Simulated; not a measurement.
# Lu2B4, PBEsol: a self-consistent calculation at fixed positions

Program: an electronic-structure code (development build), plane waves with its own PAW datasets. The cell is a known structure type with other elements put in, at an estimated volume. It was generated, and needn't be a real material.

## Input

Lengths are in Å, energies in eV and positions fractional. Keys for the starting density, mixing and convergence are left out.

```yaml
crystal:
  lattice:
    - [0.0, 3.429548, 0.0]
    - [3.429548, 0.0, 0.0]
    - [1.714774, 1.714774, -5.936589]
  atoms:
    - { symbol: Lu, position: [0.0, 0.0, 0.0] }
    - { symbol: Lu, position: [0.75, 0.25, 0.5] }
    - { symbol: B, position: [0.417, 0.417, 0.166] }
    - { symbol: B, position: [0.167, 0.667, 0.666] }
    - { symbol: B, position: [0.333, 0.833, 0.334] }
    - { symbol: B, position: [0.583, 0.583, 0.834] }
kpoints:
  mp_grid: { grid: [6, 6, 3], shift: [0.5, 0.5, 0.0] }
magnetization:
  spin_polarized: false
scf:
  occupations: { method: fermi_dirac }
  lower_state_search: "off"
hamiltonian:
  pseudopotentials: { kind: paw }
  xc: pbesol
basis:
  ecutwfc: 420
```

## Result

- Free energy: -29837.1302 eV per cell, -4972.8550 eV per atom (its zero depends on the PAW datasets)
- Energy extrapolated to zero smearing: -29837.0955 eV per cell
- Valence electrons: 62
- k-points at the start of the run: 33
- Spin: not polarised

Electrons near each atom are the smooth valence density's integral over a sphere (radii in Å: Lu 1.40, B 1.15). The spheres may overlap, only waves up to 11 Å⁻¹ are summed, and the values aren't ionic charges.

| Atom | Electrons |
|---|---|
| Lu 1 | 23.19 |
| Lu 2 | 23.19 |
| B 3 | 2.84 |
| B 4 | 2.84 |
| B 5 | 2.84 |
| B 6 | 2.84 |

Long-wave Fourier components of the smooth valence density, as the integral over the cell of the density times exp(-iG·r), in electrons:

| h k l | d, Å | Re | Im |
|---|---|---|---|
| 0 1 0 | 3.295 | 15.4 | -15.4 |
| 0 1 1 | 3.295 | 15.4 | 15.4 |
| 1 0 0 | 3.295 | 15.4 | 15.4 |
| 1 0 1 | 3.295 | 15.4 | -15.4 |
| 0 0 2 | 2.968 | 31.5 | 0.00 |
| 0 1 2 | 2.592 | 15.6 | -15.6 |
| 0 1 -1 | 2.592 | 15.6 | 15.6 |
| 1 0 2 | 2.592 | 15.6 | 15.6 |
| 1 0 -1 | 2.592 | 15.6 | -15.6 |
| 1 1 0 | 2.245 | 29.4 | 0.00 |
| 1 1 2 | 2.245 | 29.4 | 0.00 |
| 1 -1 1 | 2.245 | 29.4 | 0.00 |
| 1 -1 -1 | 2.245 | 29.4 | 0.00 |
| 0 1 3 | 1.952 | 12.9 | 12.9 |

This state isn't known to be the ground state.
